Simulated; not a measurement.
# CuC2N2S2, r2SCAN +U: a self-consistent calculation at fixed positions

Program: an electronic-structure code (development build), plane waves with its own PAW datasets. The cell matches entry 1559345 of the Crystallography Open Database, at 1.042 times its volume per atom.

## Input

Lengths are in Å, energies in eV and positions fractional. Keys for the starting density, mixing and convergence are left out.

```yaml
crystal:
  lattice:
    - [3.97052563, 0.0, 0.0]
    - [-2.28686767, 5.25951985, 0.0]
    - [0.52851318, 1.1204885, 6.02621631]
  atoms:
    - { symbol: Cu, position: [0.0, 0.0, 0.0] }
    - { symbol: C, position: [0.73998, 0.51547, 0.78756] }
    - { symbol: C, position: [0.26002, 0.48453, 0.21244] }
    - { symbol: "N", position: [0.12878, 0.28463, 0.15861] }
    - { symbol: "N", position: [0.87122, 0.71537, 0.84139] }
    - { symbol: S, position: [0.54961, 0.22294, 0.71543] }
    - { symbol: S, position: [0.45039, 0.77706, 0.28457] }
kpoints:
  mp_grid: { grid: [5, 4, 3], shift: [0.0, 0.0, 0.0] }
magnetization:
  spin_polarized: true
scf:
  occupations: { method: tetrahedron }
hamiltonian:
  pseudopotentials: { kind: paw }
  xc: r2scan
  hubbard:
    projectors: all-electron-ortho-atomic
    sites: [{ species: Cu, l: d, u: 7.43, j: 0.62 }]
basis:
  ecutwfc: 500
```

## Result

- Free energy: -9712.9270 eV per cell, -1387.5610 eV per atom (its zero depends on the PAW datasets)
- Valence electrons: 49
- k-points at the start of the run: 31
- Spin: collinear
- Total spin moment of the cell: about 1.0 μB

Electrons near each atom are the smooth valence density's integral over a sphere (radii in Å: Cu 1.40, C 1.06, N 1.02, S 1.32). The spheres may overlap, only waves up to 11 Å⁻¹ are summed, and the values aren't ionic charges. The spin moments are the program's own, from other spheres that don't overlap.

| Atom | Electrons | Spin moment, μB |
|---|---|---|
| Cu 1 | 18.66 | 0.58 |
| C 2 | 4.80 | 0.00 |
| C 3 | 4.80 | 0.00 |
| N 4 | 5.39 | 0.04 |
| N 5 | 5.39 | 0.04 |
| S 6 | 5.57 | 0.05 |
| S 7 | 5.57 | 0.05 |

Eigenvalues of the Hubbard occupation matrices (spin up; spin down):

- Cu 1 3d: 0.99 0.99 0.99 1.00 1.00; 0.47 0.99 0.99 0.99 1.00

Long-wave Fourier components of the smooth valence density, as the integral over the cell of the density times exp(-iG·r), in electrons:

| h k l | d, Å | Re | Im |
|---|---|---|---|
| 0 0 1 | 6.026 | 21.9 | 0.00 |
| 0 1 0 | 5.171 | 10.3 | 0.00 |
| 0 1 1 | 4.335 | 14.1 | 0.00 |
| 1 -1 0 | 3.780 | 17.8 | 0.00 |
| 0 1 -1 | 3.611 | 13.5 | 0.00 |
| 1 0 0 | 3.599 | 14.1 | 0.00 |
| 1 0 1 | 3.321 | 7.99 | 0.00 |
| 1 -1 1 | 3.242 | 32.1 | 0.00 |
| 1 -1 -1 | 3.164 | 3.43 | 0.00 |
| 0 0 2 | 3.013 | 3.17 | 0.00 |
| 1 0 -1 | 2.901 | 27.1 | 0.00 |
| 0 1 2 | 2.839 | 9.78 | 0.00 |
| 1 -2 0 | 2.696 | 10.4 | 0.00 |
| 0 2 0 | 2.585 | 7.79 | 0.00 |

This state isn't known to be the ground state.
